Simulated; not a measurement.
# O12Zn2V4, PBE +U: a self-consistent calculation at fixed positions

Program: an electronic-structure code (development build), plane waves with its own PAW datasets. The cell matches entry 1534159 of the Crystallography Open Database, at 0.966 times its volume per atom.

## Input

Lengths are in Å, energies in eV and positions fractional. Keys for the starting density, mixing and convergence are left out.

```yaml
crystal:
  lattice:
    - [9.1369125, 3.48590711, 0.0]
    - [4.56845625, -1.74295355, 0.0]
    - [2.38726308, 0.0, -6.04493465]
  atoms:
    - { symbol: O, position: [0.4975, 0.945, 0.716] }
    - { symbol: O, position: [0.9975, 0.945, 0.716] }
    - { symbol: O, position: [0.0275, 0.005, 0.284] }
    - { symbol: O, position: [0.5275, 0.005, 0.284] }
    - { symbol: O, position: [0.3515, 0.681, 0.432] }
    - { symbol: O, position: [0.8515, 0.681, 0.432] }
    - { symbol: O, position: [0.1595, 0.297, 0.568] }
    - { symbol: O, position: [0.6595, 0.297, 0.568] }
    - { symbol: O, position: [0.3515, 0.601, 0.891] }
    - { symbol: O, position: [0.8515, 0.601, 0.891] }
    - { symbol: O, position: [0.1995, 0.297, 0.109] }
    - { symbol: O, position: [0.6995, 0.297, 0.109] }
    - { symbol: Zn, position: [0.0, 0.0, 0.0] }
    - { symbol: Zn, position: [0.5, 0.0, 0.0] }
    - { symbol: V, position: [0.413, 0.792, 0.653] }
    - { symbol: V, position: [0.913, 0.792, 0.653] }
    - { symbol: V, position: [0.104, 0.174, 0.347] }
    - { symbol: V, position: [0.604, 0.174, 0.347] }
kpoints:
  mp_grid: { grid: [3, 6, 3], shift: [0.0, 0.5, 0.5] }
magnetization:
  spin_polarized: true
scf:
  occupations: { method: fermi_dirac, width: 0.0135 }
hamiltonian:
  pseudopotentials: { kind: paw }
  xc: pbe
  hubbard:
    projectors: all-electron-ortho-atomic
    sites: [{ species: V, l: d, u_eff: 3.72 }]
basis:
  ecutwfc: 420
```

## Result

- Free energy: -25088.5481 eV per cell, -1393.8082 eV per atom (its zero depends on the PAW datasets)
- Energy extrapolated to zero smearing: -25088.5481 eV per cell
- Valence electrons: 148
- k-points at the start of the run: 27
- Spin: collinear, with every site's spin moment under 0.01 μB

Electrons near each atom are the smooth valence density's integral over a sphere (radii in Å: O 0.95, Zn 1.40, V 1.40). The spheres may overlap, only waves up to 11 Å⁻¹ are summed, and the values aren't ionic charges.

| Atom | Electrons |
|---|---|
| O 1 | 5.76 |
| O 2 | 5.76 |
| O 3 | 5.76 |
| O 4 | 5.76 |
| O 5 | 5.83 |
| O 6 | 5.83 |
| O 7 | 5.83 |
| O 8 | 5.83 |
| O 9 | 5.73 |
| O 10 | 5.73 |
| O 11 | 5.73 |
| O 12 | 5.73 |
| Zn 13 | 11.60 |
| Zn 14 | 11.60 |
| V 15 | 14.47 |
| V 16 | 14.47 |
| V 17 | 14.47 |
| V 18 | 14.47 |

Long-wave Fourier components of the smooth valence density, as the integral over the cell of the density times exp(-iG·r), in electrons:

| h k l | d, Å | Re | Im |
|---|---|---|---|
| 0 0 1 | 6.045 | -12.1 | 0.00 |
| 2 1 1 | 4.297 | 18.0 | 0.00 |
| 2 1 0 | 4.249 | -12.8 | 0.00 |
| 2 0 0 | 3.225 | 30.7 | -0.31 |
| 0 1 0 | 3.225 | 30.7 | 0.31 |
| 2 1 2 | 3.048 | 49.1 | 0.00 |
| 2 0 1 | 3.026 | -25.3 | 9.11 |
| 0 1 1 | 3.026 | -25.3 | -9.11 |
| 0 0 2 | 3.022 | 4.40 | 0.00 |
| 2 1 -1 | 2.997 | 53.0 | 0.00 |
| 2 0 -1 | 2.694 | 32.3 | -2.10 |
| 0 1 -1 | 2.694 | 32.3 | 2.10 |
| 0 1 2 | 2.377 | -4.10 | -4.99 |
| 2 0 2 | 2.377 | -4.10 | 4.99 |

This state isn't known to be the ground state.
